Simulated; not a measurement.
# Ge2Ba2Ga2H2, PBE: a self-consistent calculation at fixed positions

Program: an electronic-structure code (development build), plane waves with its own PAW datasets. The cell is disordered. It was generated, and needn't be a real material.

## Input

Lengths are in Å, energies in eV and positions fractional. Keys for the starting density, mixing and convergence are left out.

```yaml
crystal:
  lattice:
    - [6.179296, -0.276417, 0.543293]
    - [-0.659043, 5.739262, 0.963377]
    - [-1.565758, 0.63059, 5.01496]
  atoms:
    - { symbol: Ge, position: [0.451478, 0.018051, 0.893434] }
    - { symbol: Ge, position: [0.374794, 0.495762, 0.202466] }
    - { symbol: Ba, position: [0.993558, 0.115461, 0.551181] }
    - { symbol: Ba, position: [0.806499, 0.510663, 0.877175] }
    - { symbol: Ga, position: [0.186655, 0.841656, 0.234633] }
    - { symbol: Ga, position: [0.298699, 0.535597, 0.697601] }
    - { symbol: H, position: [0.613396, 0.280117, 0.335723] }
    - { symbol: H, position: [0.70539, 0.074036, 0.146182] }
kpoints:
  mp_grid: { grid: [3, 3, 4], shift: [0.0, 0.5, 0.0] }
magnetization:
  spin_polarized: false
scf:
  occupations: { method: fermi_dirac }
  lower_state_search: "off"
hamiltonian:
  pseudopotentials: { kind: paw }
  xc: pbe
basis:
  ecutwfc: 420
```

## Result

- Free energy: -28086.0596 eV per cell, -3510.7575 eV per atom (its zero depends on the PAW datasets)
- Energy extrapolated to zero smearing: -28085.9961 eV per cell
- Valence electrons: 76
- k-points at the start of the run: 19
- Spin: not polarised

Electrons near each atom are the smooth valence density's integral over a sphere (radii in Å: Ge 1.40, Ba 1.40, Ga 1.40, H 0.66). The spheres may overlap, only waves up to 11 Å⁻¹ are summed, and the values aren't ionic charges.

| Atom | Electrons |
|---|---|
| Ge 1 | 12.75 |
| Ge 2 | 12.86 |
| Ba 3 | 7.47 |
| Ba 4 | 7.40 |
| Ga 5 | 12.03 |
| Ga 6 | 12.05 |
| H 7 | 0.59 |
| H 8 | 0.62 |

Long-wave Fourier components of the smooth valence density, as its integral over the cell times exp(-iG·r), in electrons:

| h k l | d, Å | Re | Im |
|---|---|---|---|
| 1 0 0 | 6.042 | -10.9 | -26.1 |
| 0 1 0 | 5.558 | -6.08 | 4.98 |
| 0 0 1 | 4.951 | 8.97 | 0.40 |
| 0 1 1 | 4.366 | 9.07 | 2.29 |
| 1 -1 0 | 4.265 | -5.82 | 3.47 |
| 1 0 -1 | 4.231 | -4.86 | 3.47 |
| 1 -1 -1 | 3.993 | -4.97 | -5.19 |
| 1 1 0 | 3.936 | 14.8 | 6.52 |
| 1 0 1 | 3.525 | -18.7 | -2.15 |
| 0 1 -1 | 3.264 | -2.96 | 2.24 |
| 1 1 1 | 3.211 | -7.44 | -20.4 |
| 2 0 0 | 3.021 | -5.56 | 15.2 |
| 1 1 -1 | 2.965 | -12.2 | 15.4 |
| 2 0 -1 | 2.820 | 10.4 | 2.12 |

This state isn't known to be the ground state.
